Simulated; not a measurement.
# Rb2NaCrF6, a composed functional: a self-consistent calculation at fixed positions

Program: an electronic-structure code (development build), plane waves with its own PAW datasets. The cell is a slab in vacuum. It was generated, and needn't be a real material.

## Input

Lengths are in Å, energies in eV and positions fractional. Keys for the starting density, mixing and convergence are left out.

```yaml
crystal:
  lattice:
    - [6.106955, 0.0, 0.0]
    - [0.059332, -6.164718, 0.0]
    - [0.0, 0.0, 19.52280388]
  atoms:
    - { symbol: Rb, position: [0.388604, 0.071843, 0.45916224] }
    - { symbol: Rb, position: [0.90411, 0.627653, 0.45264071] }
    - { symbol: Na, position: [0.862798, 0.075788, 0.55843664] }
    - { symbol: Cr, position: [0.411821, 0.592303, 0.55899739] }
    - { symbol: F, position: [0.581711, 0.368753, 0.56459597] }
    - { symbol: F, position: [0.853499, 0.105799, 0.43538828] }
    - { symbol: F, position: [0.177878, 0.846472, 0.56461172] }
    - { symbol: F, position: [0.376724, 0.626343, 0.44762068] }
    - { symbol: F, position: [0.596298, 0.865412, 0.55723435] }
    - { symbol: F, position: [0.201542, 0.406539, 0.55453399] }
kpoints:
  mp_grid: { grid: [3, 3, 1], shift: [0.5, 0.5, 0.0] }
magnetization:
  spin_polarized: false
scf:
  occupations: { method: fermi_dirac, width: 0.0259 }
  lower_state_search: "off"
hamiltonian:
  pseudopotentials: { kind: paw }
  xc: { exchange: b88, correlation: pbe }
efield:
  axis: 3
  dipole_correction: true
  amplitude: 0.075
basis:
  ecutwfc: 420
```

## Result

- Free energy: -16297.8034 eV per cell, -1629.7803 eV per atom (its zero depends on the PAW datasets)
- Energy extrapolated to zero smearing: -16297.7599 eV per cell
- Valence electrons: 83
- k-points at the start of the run: 5
- Spin: not polarised

Electrons near each atom are the smooth valence density's integral over a sphere (radii in Å: Rb 1.40, Na 1.40, Cr 1.40, F 0.96). The spheres may overlap, only waves up to 11 Å⁻¹ are summed, and the values aren't ionic charges.

| Atom | Electrons |
|---|---|
| Rb 1 | 7.48 |
| Rb 2 | 7.45 |
| Na 3 | 8.31 |
| Cr 4 | 14.36 |
| F 5 | 6.76 |
| F 6 | 6.66 |
| F 7 | 6.68 |
| F 8 | 6.64 |
| F 9 | 6.71 |
| F 10 | 6.75 |

Long-wave Fourier components of the smooth valence density, as the integral over the cell of the density times exp(-iG·r), in electrons:

| h k l | d, Å | Re | Im |
|---|---|---|---|
| 0 0 1 | 19.523 | -77.1 | 8.65 |
| 0 0 2 | 9.761 | 60.4 | -15.7 |
| 0 0 3 | 6.508 | -36.6 | 19.8 |
| 0 1 0 | 6.165 | -2.60 | 7.60 |
| 1 0 0 | 6.107 | -11.8 | -5.53 |
| 0 1 1 | 5.879 | 1.11 | -9.55 |
| 0 1 -1 | 5.879 | 3.82 | -4.68 |
| 1 0 1 | 5.828 | 13.8 | 0.67 |
| 1 0 -1 | 5.828 | 8.33 | 9.94 |
| 0 1 2 | 5.212 | 0.23 | 10.1 |
| 0 1 -2 | 5.212 | -4.42 | 1.41 |
| 1 0 2 | 5.177 | -13.7 | 3.62 |
| 1 0 -2 | 5.177 | -4.13 | -12.9 |
| 0 0 4 | 4.881 | 10.3 | -20.4 |

This state isn't known to be the ground state. Spin polarisation was switched off, and a magnetic state may lie much lower.
